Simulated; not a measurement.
# Rb2HNaF6, PBE: a self-consistent calculation at fixed positions

Program: an electronic-structure code (development build), plane waves with its own PAW datasets. The cell is a known structure type with other elements put in, then strained and with its atoms displaced. It was generated, and needn't be a real material.

## Input

Lengths are in Å, energies in eV and positions fractional. Keys for the starting density, mixing and convergence are left out.

```yaml
crystal:
  lattice:
    - [-0.061569, 4.104371, 4.242589]
    - [4.111865, -0.057997, 4.239017]
    - [4.046178, 4.035112, 0.007689]
  atoms:
    - { symbol: Rb, position: [0.190163, 0.283907, 0.262232] }
    - { symbol: Rb, position: [0.73097, 0.726271, 0.800812] }
    - { symbol: H, position: [0.029487, 0.949983, 0.991868] }
    - { symbol: Na, position: [0.528546, 0.451924, 0.504054] }
    - { symbol: F, position: [0.732016, 0.271102, 0.26581] }
    - { symbol: F, position: [0.232776, 0.731102, 0.254212] }
    - { symbol: F, position: [0.209227, 0.770598, 0.789169] }
    - { symbol: F, position: [0.774745, 0.180262, 0.828066] }
    - { symbol: F, position: [0.274102, 0.196436, 0.775593] }
    - { symbol: F, position: [0.762503, 0.767672, 0.282349] }
kpoints:
  mp_grid: { grid: [4, 4, 4], shift: [0.5, 0.0, 0.5] }
magnetization:
  spin_polarized: false
scf:
  occupations: { method: fermi_dirac }
  lower_state_search: "off"
hamiltonian:
  pseudopotentials: { kind: paw }
  xc: pbe
basis:
  ecutwfc: 420
```

## Result

- Free energy: -12885.7261 eV per cell, -1288.5726 eV per atom (its zero depends on the PAW datasets)
- Energy extrapolated to zero smearing: -12885.4749 eV per cell
- Valence electrons: 70
- k-points at the start of the run: 32
- Spin: not polarised

Electrons near each atom are the smooth valence density's integral over a sphere (radii in Å: Rb 1.40, H 0.66, Na 1.40, F 0.96). The spheres may overlap, only waves up to 11 Å⁻¹ are summed, and the values aren't ionic charges.

| Atom | Electrons |
|---|---|
| Rb 1 | 7.49 |
| Rb 2 | 7.49 |
| H 3 | 0.30 |
| Na 4 | 9.24 |
| F 5 | 6.63 |
| F 6 | 6.54 |
| F 7 | 6.56 |
| F 8 | 6.54 |
| F 9 | 6.56 |
| F 10 | 6.54 |

Long-wave Fourier components of the smooth valence density, as its integral over the cell times exp(-iG·r), in electrons:

| h k l | d, Å | Re | Im |
|---|---|---|---|
| 1 0 0 | 4.841 | -3.27 | 1.85 |
| 0 1 0 | 4.836 | -4.27 | -1.18 |
| 1 1 1 | 4.744 | -2.68 | -1.22 |
| 0 0 1 | 4.732 | -2.06 | -0.97 |
| 1 1 0 | 4.237 | 8.76 | 2.32 |
| 0 1 1 | 4.108 | 8.98 | 7.97 |
| 1 0 1 | 4.097 | 9.86 | -2.38 |
| 1 2 1 | 2.951 | 4.64 | 8.99 |
| 2 1 1 | 2.949 | 5.12 | 5.70 |
| 1 0 -1 | 2.948 | 3.93 | 0.44 |
| 1 -1 0 | 2.947 | 3.71 | -3.76 |
| 0 1 -1 | 2.941 | 6.38 | -4.23 |
| 1 1 2 | 2.857 | 4.64 | 1.04 |
| 2 1 0 | 2.548 | -5.43 | 0.87 |

This state isn't known to be the ground state.
